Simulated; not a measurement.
# Ag2Tb2, PBE: a self-consistent calculation at fixed positions

Program: an electronic-structure code (development build), plane waves with its own PAW datasets. The cell matches entry 1509552 of the Crystallography Open Database, at 1.035 times its volume per atom.

## Input

Lengths are in Å, energies in eV and positions fractional. Keys for the starting density, mixing and convergence are left out.

```yaml
crystal:
  lattice:
    - [3.66710883, 0.0, 3.66710883]
    - [0.0, 3.66710883, 0.0]
    - [3.66710883, 0.0, -3.66710883]
  atoms:
    - { symbol: Ag, position: [0.0, 0.0, 0.0] }
    - { symbol: Ag, position: [0.5, 0.0, 0.5] }
    - { symbol: Tb, position: [0.0, 0.5, 0.5], spin: 6.0 }
    - { symbol: Tb, position: [0.5, 0.5, 0.0], spin: -6.0 }
kpoints:
  mp_grid: { grid: [4, 5, 4], shift: [0.5, 0.0, 0.5] }
magnetization:
  spin_polarized: true
scf:
  occupations: { method: fermi_dirac }
hamiltonian:
  pseudopotentials: { kind: paw }
  xc: pbe
basis:
  ecutwfc: 420
```

## Result

- Free energy: -35069.9890 eV per cell, -8767.4973 eV per atom (its zero depends on the PAW datasets)
- Energy extrapolated to zero smearing: -35069.7874 eV per cell
- Valence electrons: 76
- k-points at the start of the run: 40 (the crystal's symmetry wasn't imposed)
- Spin: collinear
- Total spin moment of the cell: about -0.1 μB

Electrons near each atom are the smooth valence density's integral over a sphere (radii in Å: Ag 1.40, Tb 1.40). The spheres may overlap, only waves up to 11 Å⁻¹ are summed, and the values aren't ionic charges. The spin moments are the program's own, from other spheres that don't overlap.

| Atom | Electrons | Spin moment, μB |
|---|---|---|
| Ag 1 | 18.10 | -0.01 |
| Ag 2 | 18.10 | -0.01 |
| Tb 3 | 16.71 | 5.82 |
| Tb 4 | 16.71 | -5.84 |

Long-wave Fourier components of the smooth valence density, as its integral over the cell times exp(-iG·r), in electrons:

| h k l | d, Å | Re | Im |
|---|---|---|---|
| 0 1 0 | 3.667 | 2.32 | 0.00 |
| 1 0 1 | 3.667 | 2.32 | 0.00 |
| 1 0 -1 | 3.667 | 2.32 | 0.00 |
| 0 0 2 | 2.593 | 42.7 | 0.00 |
| 1 1 1 | 2.593 | 42.7 | 0.00 |
| 1 1 -1 | 2.593 | 42.7 | 0.00 |
| 1 -1 1 | 2.593 | 42.7 | 0.00 |
| 1 -1 -1 | 2.593 | 42.7 | 0.00 |
| 2 0 0 | 2.593 | 42.7 | 0.00 |
| 0 1 2 | 2.117 | 1.16 | 0.00 |
| 0 1 -2 | 2.117 | 1.16 | 0.00 |
| 2 1 0 | 2.117 | 1.15 | 0.00 |
| 2 -1 0 | 2.117 | 1.15 | 0.00 |
| 0 2 0 | 1.834 | 28.1 | 0.00 |

This state isn't known to be the ground state. An open f shell has many self-consistent states, and a run often ends in a higher one.
